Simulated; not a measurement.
# Li4Pr2Rb2, LDA: a self-consistent calculation at fixed positions

Program: an electronic-structure code (development build), plane waves with its own PAW datasets. The cell is a known structure type with other elements put in, at an estimated volume. It was generated, and needn't be a real material.

## Input

Lengths are in Å, energies in eV and positions fractional. Keys for the starting density, mixing and convergence are left out.

```yaml
crystal:
  lattice:
    - [2.00471844, 3.47227438, 0.0]
    - [-4.00943487, 4.6296995, 7.26367072]
    - [2.00471844, 1.15742513, 7.26367072]
  atoms:
    - { symbol: Li, position: [0.148685, 0.617105, 0.085525] }
    - { symbol: Li, position: [0.648685, 0.117105, 0.585525] }
    - { symbol: Li, position: [0.351315, 0.882895, 0.414475] }
    - { symbol: Li, position: [0.851315, 0.382895, 0.914475] }
    - { symbol: Pr, position: [0.25, 0.25, 0.25] }
    - { symbol: Pr, position: [0.75, 0.75, 0.75] }
    - { symbol: Rb, position: [0.0, 0.0, 0.0] }
    - { symbol: Rb, position: [0.5, 0.5, 0.5] }
kpoints:
  mp_grid: { grid: [5, 3, 4], shift: [0.0, 0.5, 0.5] }
magnetization:
  spin_polarized: true
  magnetic_field: 51.06
scf:
  occupations: { method: fermi_dirac }
hamiltonian:
  pseudopotentials: { kind: paw }
  xc: lda
basis:
  ecutwfc: 420
```

## Result

- Free energy: -20645.4018 eV per cell, -2580.6752 eV per atom (its zero depends on the PAW datasets)
- Energy extrapolated to zero smearing: -20644.9587 eV per cell
- Valence electrons: 56
- k-points at the start of the run: 30
- Spin: collinear
- Total spin moment of the cell: about 7.5 μB

Electrons near each atom are the smooth valence density's integral over a sphere (radii in Å: Li 1.40, Pr 1.40, Rb 1.40). The spheres may overlap, only waves up to 11 Å⁻¹ are summed, and the values aren't ionic charges. The spin moments are the program's own, from other spheres that don't overlap.

| Atom | Electrons | Spin moment, μB |
|---|---|---|
| Li 1 | 2.81 | 0.15 |
| Li 2 | 2.81 | 0.15 |
| Li 3 | 2.81 | 0.15 |
| Li 4 | 2.81 | 0.15 |
| Pr 5 | 10.61 | 2.46 |
| Pr 6 | 10.61 | 2.46 |
| Rb 7 | 7.51 | 0.03 |
| Rb 8 | 7.51 | 0.03 |

Long-wave Fourier components of the smooth valence density, as its integral over the cell times exp(-iG·r), in electrons:

| h k l | d, Å | Re | Im |
|---|---|---|---|
| 0 1 1 | 7.264 | -10.1 | 0.00 |
| 0 2 2 | 3.632 | 17.6 | 0.00 |
| 1 0 1 | 3.429 | -2.75 | 0.00 |
| 1 1 0 | 3.429 | -2.75 | 0.00 |
| 0 2 0 | 3.429 | -2.75 | 0.00 |
| 1 2 1 | 3.308 | 14.6 | 0.00 |
| 1 -1 0 | 3.308 | 14.6 | 0.00 |
| 0 1 -1 | 3.308 | 14.6 | 0.00 |
| 1 1 2 | 2.928 | 25.3 | 0.00 |
| 1 0 -1 | 2.928 | 25.3 | 0.00 |
| 0 3 1 | 2.928 | 25.3 | 0.00 |
| 1 3 2 | 2.716 | 0.84 | 0.00 |
| 1 -2 -1 | 2.716 | 0.84 | 0.00 |
| 0 0 2 | 2.716 | 0.84 | 0.00 |

This state isn't known to be the ground state. An open f shell has many self-consistent states, and a run often ends in a higher one.
